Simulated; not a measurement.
# GeHAg2Se12P2Cu6, r2SCAN: a self-consistent calculation at fixed positions

Program: an electronic-structure code (development build), plane waves with its own PAW datasets. The cell is a stack of two films. It was generated, and needn't be a real material.

## Input

Lengths are in Å, energies in eV and positions fractional. Keys for the starting density, mixing and convergence are left out.

```yaml
crystal:
  lattice:
    - [6.433605, -0.021976, 0.044713]
    - [0.603508, 6.25368, 0.019687]
    - [0.095546, 0.033862, 13.638013]
  atoms:
    - { symbol: Ge, position: [0.57877, 0.38674, 0.264592] }
    - { symbol: H, position: [0.062422, 0.8987, 0.267787] }
    - { symbol: Ag, position: [0.107183, 0.362041, 0.103794] }
    - { symbol: Ag, position: [0.517778, 0.926652, 0.101808] }
    - { symbol: Se, position: [0.555039, 0.761894, 0.263196] }
    - { symbol: Se, position: [0.216117, 0.358817, 0.265854] }
    - { symbol: Se, position: [0.242996, 0.729377, 0.049434] }
    - { symbol: Se, position: [0.73863, 0.233798, 0.138652] }
    - { symbol: Se, position: [0.935861, 0.317072, 0.730976] }
    - { symbol: Se, position: [0.498561, 0.793309, 0.434214] }
    - { symbol: P, position: [0.890685, 0.648604, 0.725389] }
    - { symbol: P, position: [0.525753, 0.158096, 0.434246] }
    - { symbol: Se, position: [0.566347, 0.779769, 0.727991] }
    - { symbol: Se, position: [0.831101, 0.308883, 0.433554] }
    - { symbol: Cu, position: [0.386377, 0.649134, 0.57886] }
    - { symbol: Cu, position: [0.036239, 0.148592, 0.589675] }
    - { symbol: Cu, position: [0.394902, 0.673975, 0.880286] }
    - { symbol: Cu, position: [0.036234, 0.145439, 0.866464] }
    - { symbol: Se, position: [0.381683, 0.295402, 0.588965] }
    - { symbol: Se, position: [0.033978, 0.777557, 0.584922] }
    - { symbol: Se, position: [0.346884, 0.277336, 0.875413] }
    - { symbol: Se, position: [0.023602, 0.766054, 0.876415] }
    - { symbol: Cu, position: [0.570013, 0.167258, 0.734393] }
    - { symbol: Cu, position: [0.853618, 0.682783, 0.433794] }
kpoints:
  mp_grid: { grid: [3, 3, 2], shift: [0.5, 0.0, 0.0] }
magnetization:
  spin_polarized: false
scf:
  occupations: { method: fermi_dirac, width: 0.0373 }
  lower_state_search: "off"
hamiltonian:
  pseudopotentials: { kind: paw }
  xc: r2scan
basis:
  ecutwfc: 500
```

## Result

- Free energy: -126563.8102 eV per cell, -5273.4921 eV per atom (its zero depends on the PAW datasets)
- Energy extrapolated to zero smearing: -126563.7812 eV per cell
- Valence electrons: 369
- k-points at the start of the run: 10
- Spin: not polarised

Electrons near each atom are the smooth valence density's integral over a sphere (radii in Å: Ge 1.40, H 0.66, Ag 1.40, Se 1.40, P 1.39, Cu 1.40). The spheres may overlap, only waves up to 11 Å⁻¹ are summed, and the values aren't ionic charges.

| Atom | Electrons |
|---|---|
| Ge 1 | 13.20 |
| H 2 | 0.45 |
| Ag 3 | 18.08 |
| Ag 4 | 18.15 |
| Se 5 | 15.15 |
| Se 6 | 15.07 |
| Se 7 | 15.06 |
| Se 8 | 15.21 |
| Se 9 | 15.52 |
| Se 10 | 15.27 |
| P 11 | 5.11 |
| P 12 | 4.52 |
| Se 13 | 15.25 |
| Se 14 | 15.11 |
| Cu 15 | 18.83 |
| Cu 16 | 18.63 |
| Cu 17 | 18.43 |
| Cu 18 | 18.71 |
| Se 19 | 15.17 |
| Se 20 | 15.23 |
| Se 21 | 15.08 |
| Se 22 | 15.05 |
| Cu 23 | 18.45 |
| Cu 24 | 18.44 |

Long-wave Fourier components of the smooth valence density, as its integral over the cell times exp(-iG·r), in electrons:

| h k l | d, Å | Re | Im |
|---|---|---|---|
| 0 0 1 | 13.637 | -16.7 | 31.2 |
| 0 0 2 | 6.818 | -7.92 | -15.0 |
| 1 0 0 | 6.405 | -21.6 | -21.3 |
| 0 1 0 | 6.256 | -16.0 | -5.75 |
| 1 0 1 | 5.828 | 21.6 | -12.4 |
| 1 0 -1 | 5.768 | -21.8 | -55.4 |
| 0 1 1 | 5.697 | 15.1 | 11.5 |
| 0 1 -1 | 5.675 | 8.92 | -30.3 |
| 1 0 2 | 4.700 | 18.5 | -22.1 |
| 1 1 0 | 4.698 | 4.33 | -25.1 |
| 1 0 -2 | 4.638 | 42.0 | -32.6 |
| 0 1 2 | 4.621 | -18.9 | 30.9 |
| 0 1 -2 | 4.598 | 26.3 | 50.7 |
| 0 0 3 | 4.546 | -43.0 | 5.39 |

This state isn't known to be the ground state.
